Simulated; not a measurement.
# SnSr, PBEsol: a self-consistent calculation at fixed positions

Program: an electronic-structure code (development build), plane waves with its own PAW datasets. The system is an isolated atom, molecule or cluster in a periodic box.

## Input

Lengths are in Å, energies in eV and positions fractional. Keys for the starting density, mixing and convergence are left out.

```yaml
crystal:
  lattice:
    - [10.061969, 0.0, 0.0]
    - [0.0, 13.768138, 0.0]
    - [0.0, 0.0, 11.717758]
  atoms:
    - { symbol: Sn, position: [0.047573, 0.438691, 0.068912] }
    - { symbol: Sr, position: [0.996775, 0.174569, 0.134213] }
kpoints:
  mp_grid: { grid: [1, 1, 1], shift: [0.0, 0.0, 0.0] }
magnetization:
  spin_polarized: false
scf:
  occupations: { method: fermi_dirac }
  lower_state_search: "off"
hamiltonian:
  pseudopotentials: { kind: paw }
  xc: pbesol
basis:
  ecutwfc: 420
```

## Result

- Free energy: -9437.5229 eV per cell, -4718.7614 eV per atom (its zero depends on the PAW datasets)
- Energy extrapolated to zero smearing: -9437.3443 eV per cell
- Valence electrons: 24
- k-points at the start of the run: 1
- Spin: not polarised

Electrons near each atom are the smooth valence density's integral over a sphere (radii in Å: Sn 1.40, Sr 1.40). The spheres may overlap, only waves up to 11 Å⁻¹ are summed, and the values aren't ionic charges.

| Atom | Electrons |
|---|---|
| Sn 1 | 12.00 |
| Sr 2 | 7.89 |

Long-wave Fourier components of the smooth valence density, as its integral over the cell times exp(-iG·r), in electrons:

| h k l | d, Å | Re | Im |
|---|---|---|---|
| 0 1 0 | 13.768 | -8.60 | -13.4 |
| 0 0 1 | 11.718 | 18.3 | -12.5 |
| 1 0 0 | 10.062 | 21.6 | -3.75 |
| 0 1 1 | 8.924 | -16.2 | -7.44 |
| 0 1 -1 | 8.924 | -0.61 | -11.8 |
| 1 1 0 | 8.124 | -8.92 | -8.60 |
| 1 -1 0 | 8.124 | -6.30 | 15.8 |
| 1 0 1 | 7.634 | 15.1 | -14.6 |
| 1 0 -1 | 7.634 | 18.0 | 8.01 |
| 0 2 0 | 6.884 | 4.11 | 2.35 |
| 1 1 1 | 6.676 | -14.3 | -3.30 |
| 1 1 -1 | 6.676 | -2.99 | -8.06 |
| 1 -1 1 | 6.676 | 2.27 | 13.3 |
| 1 -1 -1 | 6.676 | -15.0 | 10.4 |

This state isn't known to be the ground state.
